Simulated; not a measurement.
# LiPbSiS4, r2SCAN: a self-consistent calculation at fixed positions

Program: an electronic-structure code (development build), plane waves with its own PAW datasets. The cell is a crystal's, with a point defect. It was generated, and needn't be a real material.

## Input

Lengths are in Å, energies in eV and positions fractional. Keys for the starting density, mixing and convergence are left out.

```yaml
crystal:
  lattice:
    - [-3.293086, 3.267663, 3.918904]
    - [3.296873, -3.257172, 3.913302]
    - [3.26652, 3.230606, -3.910137]
  atoms:
    - { symbol: Li, position: [0.743276, 0.254307, 0.489257] }
    - { symbol: Pb, position: [0.502203, 0.527503, 0.020015] }
    - { symbol: Si, position: [0.001864, 0.975251, 0.998851] }
    - { symbol: S, position: [0.387569, 0.333189, 0.369351] }
    - { symbol: S, position: [0.645496, 0.036598, 0.018006] }
    - { symbol: S, position: [0.040183, 0.003919, 0.657209] }
    - { symbol: S, position: [0.048962, 0.655164, 0.035413] }
kpoints:
  mp_grid: { grid: [4, 4, 4], shift: [0.5, 0.0, 0.0] }
magnetization:
  spin_polarized: false
scf:
  occupations: { method: cold, width: 0.0608 }
  lower_state_search: "off"
hamiltonian:
  pseudopotentials: { kind: paw }
  xc: r2scan
total_charge: 2
basis:
  ecutwfc: 500
```

## Result

- Free energy: -16399.4197 eV per cell, -2342.7742 eV per atom (its zero depends on the PAW datasets)
- Energy extrapolated to zero smearing: -16399.4186 eV per cell
- Valence electrons: 43
- k-points at the start of the run: 32
- Spin: not polarised

Electrons near each atom are the smooth valence density's integral over a sphere (radii in Å: Li 1.40, Pb 1.40, Si 1.40, S 1.32). The spheres may overlap, only waves up to 11 Å⁻¹ are summed, and the values aren't ionic charges.

| Atom | Electrons |
|---|---|
| Li 1 | 2.87 |
| Pb 2 | 11.61 |
| Si 3 | 3.55 |
| S 4 | 5.07 |
| S 5 | 5.01 |
| S 6 | 4.99 |
| S 7 | 5.14 |

Long-wave Fourier components of the smooth valence density, as its integral over the cell times exp(-iG·r), in electrons:

| h k l | d, Å | Re | Im |
|---|---|---|---|
| 0 1 0 | 5.033 | -4.20 | -1.39 |
| 1 0 -1 | 5.028 | -5.81 | -4.16 |
| 1 0 0 | 5.008 | -5.98 | 0.57 |
| 0 1 -1 | 4.994 | -5.10 | 3.02 |
| 1 -1 0 | 4.637 | 11.3 | -1.22 |
| 0 0 1 | 4.599 | 13.0 | -2.43 |
| 1 1 -1 | 3.916 | 0.19 | 0.74 |
| 1 -1 -1 | 3.282 | 3.36 | 2.04 |
| 1 -1 1 | 3.249 | 2.94 | 2.51 |
| 2 0 -1 | 2.994 | 7.74 | -5.39 |
| 0 2 -1 | 2.990 | 9.62 | -9.34 |
| 1 1 0 | 2.985 | 10.2 | 5.35 |
| 1 1 -2 | 2.978 | 9.08 | 7.00 |
| 2 -1 -1 | 2.752 | -7.52 | -5.72 |

This state isn't known to be the ground state.
